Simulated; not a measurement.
# Ca2CuO3, r2SCAN: a self-consistent calculation at fixed positions

Program: an electronic-structure code (development build), plane waves with its own PAW datasets. The cell is strained, with displaced atoms. It was generated, and needn't be a real material.

## Input

Lengths are in Å, energies in eV and positions fractional. Keys for the starting density, mixing and convergence are left out.

```yaml
crystal:
  lattice:
    - [-0.024071, -0.060593, 3.21578]
    - [0.031792, -3.731257, 0.070261]
    - [5.941803, 1.844442, -1.688219]
  atoms:
    - { symbol: Ca, position: [0.609911, 0.161749, 0.330404] }
    - { symbol: Ca, position: [0.354511, 0.870788, 0.705284] }
    - { symbol: Cu, position: [0.999383, 0.501405, 0.004396] }
    - { symbol: O, position: [0.87316, 0.296204, 0.650789] }
    - { symbol: O, position: [0.171334, 0.619743, 0.350444] }
    - { symbol: O, position: [0.024701, 0.014741, 0.9978] }
kpoints:
  mp_grid: { grid: [6, 5, 3], shift: [0.5, 0.0, 0.0] }
magnetization:
  spin_polarized: false
scf:
  occupations: { method: fermi_dirac, width: 0.0741 }
  lower_state_search: "off"
hamiltonian:
  pseudopotentials: { kind: paw }
  xc: r2scan
basis:
  ecutwfc: 500
```

## Result

- Free energy: -11985.6059 eV per cell, -1997.6010 eV per atom (its zero depends on the PAW datasets)
- Energy extrapolated to zero smearing: -11985.5905 eV per cell
- Valence electrons: 57
- k-points at the start of the run: 45
- Spin: not polarised

Electrons near each atom are the smooth valence density's integral over a sphere (radii in Å: Ca 1.40, Cu 1.40, O 0.95). The spheres may overlap, only waves up to 11 Å⁻¹ are summed, and the values aren't ionic charges.

| Atom | Electrons |
|---|---|
| Ca 1 | 9.02 |
| Ca 2 | 8.82 |
| Cu 3 | 19.19 |
| O 4 | 5.76 |
| O 5 | 5.72 |
| O 6 | 5.78 |

Long-wave Fourier components of the smooth valence density, as its integral over the cell times exp(-iG·r), in electrons:

| h k l | d, Å | Re | Im |
|---|---|---|---|
| 0 0 1 | 5.944 | 10.1 | 0.31 |
| 0 1 0 | 3.576 | -7.72 | -2.53 |
| 0 1 -1 | 3.540 | -7.70 | -1.77 |
| 1 0 -1 | 3.115 | 17.5 | -1.78 |
| 1 0 0 | 3.090 | 16.6 | -2.32 |
| 0 0 2 | 2.972 | 8.30 | 1.14 |
| 0 1 1 | 2.740 | -11.2 | 4.53 |
| 0 1 -2 | 2.692 | -11.8 | -0.16 |
| 1 0 -2 | 2.515 | 18.7 | 4.23 |
| 1 1 -1 | 2.481 | -26.1 | -3.41 |
| 1 0 1 | 2.477 | 18.0 | 0.28 |
| 1 -1 0 | 2.390 | -24.9 | 0.65 |
| 1 1 -2 | 2.290 | 1.50 | 0.32 |
| 1 1 0 | 2.290 | -5.10 | -0.47 |

This state isn't known to be the ground state.
